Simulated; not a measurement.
# Cs4O4Au4, a composed functional: a self-consistent calculation at fixed positions

Program: an electronic-structure code (development build), plane waves with its own PAW datasets. The cell is a slab in vacuum. It was generated, and needn't be a real material.

## Input

Lengths are in Å, energies in eV and positions fractional. Keys for the starting density, mixing and convergence are left out.

```yaml
crystal:
  lattice:
    - [7.891457, 0.0, 0.0]
    - [-3.696563, -11.25961, 0.0]
    - [0.0, 0.0, 10.90634]
  atoms:
    - { symbol: Cs, position: [0.146393, 0.266986, 0.077502] }
    - { symbol: Cs, position: [0.738725, 0.391772, 0.180083] }
    - { symbol: Cs, position: [0.743462, 0.046202, 0.205016] }
    - { symbol: Cs, position: [0.146245, 0.923158, 0.097308] }
    - { symbol: O, position: [0.09658, 0.468801, 0.249667] }
    - { symbol: O, position: [0.805311, 0.201484, 0.008367] }
    - { symbol: O, position: [0.802951, 0.848447, 0.033215] }
    - { symbol: O, position: [0.082562, 0.12182, 0.268943] }
    - { symbol: Au, position: [0.388287, 0.535654, 0.289771] }
    - { symbol: Au, position: [0.714698, 0.710974, 0.187183] }
    - { symbol: Au, position: [0.370483, 0.17009, 0.326306] }
    - { symbol: Au, position: [0.163956, 0.600766, 0.083674] }
kpoints:
  mp_grid: { grid: [3, 2, 1], shift: [0.0, 0.5, 0.0] }
magnetization:
  spin_polarized: false
scf:
  occupations: { method: fermi_dirac, width: 0.0312 }
  lower_state_search: "off"
hamiltonian:
  pseudopotentials: { kind: paw }
  xc: { exchange: { slater: 0.2, rpbe: 0.8 }, correlation: pbe }
basis:
  ecutwfc: 420
```

## Result

- Free energy: -77118.0650 eV per cell, -6426.5054 eV per atom (its zero depends on the PAW datasets)
- Energy extrapolated to zero smearing: -77118.0121 eV per cell
- Valence electrons: 136
- k-points at the start of the run: 3
- Spin: not polarised

Electrons near each atom are the smooth valence density's integral over a sphere (radii in Å: Cs 1.40, O 0.95, Au 1.40). The spheres may overlap, only waves up to 11 Å⁻¹ are summed, and the values aren't ionic charges.

| Atom | Electrons |
|---|---|
| Cs 1 | 6.73 |
| Cs 2 | 6.69 |
| Cs 3 | 6.70 |
| Cs 4 | 6.70 |
| O 5 | 5.37 |
| O 6 | 5.35 |
| O 7 | 5.35 |
| O 8 | 5.41 |
| Au 9 | 17.62 |
| Au 10 | 17.60 |
| Au 11 | 17.61 |
| Au 12 | 17.58 |

Long-wave Fourier components of the smooth valence density, as its integral over the cell times exp(-iG·r), in electrons:

| h k l | d, Å | Re | Im |
|---|---|---|---|
| 0 1 0 | 11.260 | -16.7 | -1.29 |
| 0 0 1 | 10.906 | 40.5 | -96.8 |
| 0 1 1 | 7.834 | -5.81 | 30.9 |
| 0 1 -1 | 7.834 | -3.59 | -1.06 |
| 1 0 0 | 7.498 | 1.80 | -13.8 |
| 1 -1 0 | 7.395 | 20.0 | 13.6 |
| 1 0 1 | 6.178 | 12.7 | 17.3 |
| 1 0 -1 | 6.178 | 35.7 | 1.33 |
| 1 -1 1 | 6.121 | -1.53 | -9.44 |
| 1 -1 -1 | 6.121 | -15.9 | 34.8 |
| 0 2 0 | 5.630 | -0.79 | -36.6 |
| 1 1 0 | 5.499 | -9.56 | 17.3 |
| 0 0 2 | 5.453 | -30.9 | -25.2 |
| 1 -2 0 | 5.379 | 22.2 | -31.6 |

This state isn't known to be the ground state.
